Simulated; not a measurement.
# O4H4Na4, PBEsol: a self-consistent calculation at fixed positions

Program: an electronic-structure code (development build), plane waves with its own PAW datasets. The cell is strained, with displaced atoms. It was generated, and needn't be a real material.

## Input

Lengths are in Å, energies in eV and positions fractional. Keys for the starting density, mixing and convergence are left out.

```yaml
crystal:
  lattice:
    - [2.098814, -0.036081, -5.828593]
    - [0.002976, 3.49529, 0.02282]
    - [6.677748, 0.00578, -0.038727]
  atoms:
    - { symbol: O, position: [0.755689, 0.248404, 0.704059] }
    - { symbol: O, position: [0.753884, 0.241541, 0.213465] }
    - { symbol: O, position: [0.245512, 0.760583, 0.813381] }
    - { symbol: O, position: [0.242458, 0.764358, 0.305284] }
    - { symbol: H, position: [0.618135, 0.260205, 0.721092] }
    - { symbol: H, position: [0.589073, 0.267046, 0.249736] }
    - { symbol: H, position: [0.40343, 0.734152, 0.762589] }
    - { symbol: H, position: [0.400394, 0.758726, 0.287066] }
    - { symbol: Na, position: [0.165915, 0.21878, 0.085306] }
    - { symbol: Na, position: [0.197957, 0.252074, 0.580305] }
    - { symbol: Na, position: [0.812021, 0.778606, 0.430188] }
    - { symbol: Na, position: [0.820597, 0.703073, 0.943631] }
kpoints:
  mp_grid: { grid: [3, 5, 3], shift: [0.0, 0.0, 0.0] }
magnetization:
  spin_polarized: false
scf:
  occupations: { method: gaussian, width: 0.1224 }
  lower_state_search: "off"
hamiltonian:
  pseudopotentials: { kind: paw }
  xc: pbesol
basis:
  ecutwfc: 420
```

## Result

- Free energy: -8214.0846 eV per cell, -684.5071 eV per atom (its zero depends on the PAW datasets)
- Energy extrapolated to zero smearing: -8214.0846 eV per cell
- Valence electrons: 64
- k-points at the start of the run: 23
- Spin: not polarised

Electrons near each atom are the smooth valence density's integral over a sphere (radii in Å: O 0.95, H 0.66, Na 1.40). The spheres may overlap, only waves up to 11 Å⁻¹ are summed, and the values aren't ionic charges.

| Atom | Electrons |
|---|---|
| O 1 | 5.94 |
| O 2 | 5.80 |
| O 3 | 5.84 |
| O 4 | 5.81 |
| H 5 | 1.54 |
| H 6 | 1.06 |
| H 7 | 1.18 |
| H 8 | 1.13 |
| Na 9 | 8.38 |
| Na 10 | 8.34 |
| Na 11 | 8.39 |
| Na 12 | 8.34 |

Long-wave Fourier components of the smooth valence density, as its integral over the cell times exp(-iG·r), in electrons:

| h k l | d, Å | Re | Im |
|---|---|---|---|
| 0 0 1 | 6.270 | -0.18 | -1.01 |
| 1 0 0 | 5.816 | 11.5 | 0.18 |
| 1 0 1 | 5.262 | 2.34 | -0.75 |
| 1 0 -1 | 3.679 | 0.97 | 0.90 |
| 0 1 0 | 3.495 | 1.48 | -0.33 |
| 1 0 2 | 3.269 | -0.08 | 0.09 |
| 0 0 2 | 3.135 | -0.76 | -0.22 |
| 2 0 1 | 3.072 | 1.17 | -1.20 |
| 0 1 1 | 3.061 | -1.23 | -1.49 |
| 0 1 -1 | 3.045 | -2.18 | 3.02 |
| 1 -1 0 | 3.013 | 4.50 | -2.00 |
| 1 1 0 | 2.979 | -3.93 | -2.32 |
| 1 -1 1 | 2.920 | -0.35 | -4.09 |
| 2 0 0 | 2.908 | -35.3 | -0.15 |

This state isn't known to be the ground state.
